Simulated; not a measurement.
# H2Lu, PBE: a self-consistent calculation at fixed positions

Program: an electronic-structure code (development build), plane waves with its own PAW datasets. The cell is a known structure type with other elements put in, at an estimated volume. It was generated, and needn't be a real material.

## Input

Lengths are in Å, energies in eV and positions fractional. Keys for the starting density, mixing and convergence are left out.

```yaml
crystal:
  lattice:
    - [-1.770409, 1.770409, 2.365905]
    - [1.770409, -1.770409, 2.365905]
    - [1.770409, 1.770409, -2.365905]
  atoms:
    - { symbol: H, position: [0.75, 0.25, 0.5] }
    - { symbol: H, position: [0.25, 0.75, 0.5] }
    - { symbol: Lu, position: [0.0, 0.0, 0.0] }
kpoints:
  mp_grid: { grid: [6, 6, 7], shift: [0.0, 0.0, 0.5] }
magnetization:
  spin_polarized: false
scf:
  occupations: { method: cold, width: 0.2875 }
  lower_state_search: "off"
hamiltonian:
  pseudopotentials: { kind: paw }
  xc: pbe
basis:
  ecutwfc: 420
```

## Result

- Free energy: -14766.0842 eV per cell, -4922.0281 eV per atom (its zero depends on the PAW datasets)
- Energy extrapolated to zero smearing: -14766.0837 eV per cell
- Valence electrons: 27
- k-points at the start of the run: 76
- Spin: not polarised

Electrons near each atom are the smooth valence density's integral over a sphere (radii in Å: H 0.66, Lu 1.40). The spheres may overlap, only waves up to 11 Å⁻¹ are summed, and the values aren't ionic charges.

| Atom | Electrons |
|---|---|
| H 1 | 0.73 |
| H 2 | 0.73 |
| Lu 3 | 23.04 |

Long-wave Fourier components of the smooth valence density, as the integral over the cell of the density times exp(-iG·r), in electrons:

| h k l | d, Å | Re | Im |
|---|---|---|---|
| 1 0 -1 | 2.835 | 16.6 | 0.00 |
| 0 1 0 | 2.835 | 16.6 | 0.00 |
| 0 1 -1 | 2.835 | 16.6 | 0.00 |
| 1 0 0 | 2.835 | 16.6 | 0.00 |
| 0 0 1 | 2.504 | 14.0 | 0.00 |
| 1 -1 0 | 2.504 | 14.0 | 0.00 |
| 1 1 -1 | 2.366 | 13.4 | 0.00 |
| 1 -1 1 | 1.770 | 11.7 | 0.00 |
| 1 -1 -1 | 1.770 | 11.7 | 0.00 |
| 0 2 -1 | 1.720 | 11.3 | 0.00 |
| 1 1 -2 | 1.720 | 11.3 | 0.00 |
| 2 0 -1 | 1.720 | 11.3 | 0.00 |
| 1 1 0 | 1.720 | 11.3 | 0.00 |
| 0 1 1 | 1.502 | 8.57 | 0.00 |

This state isn't known to be the ground state.
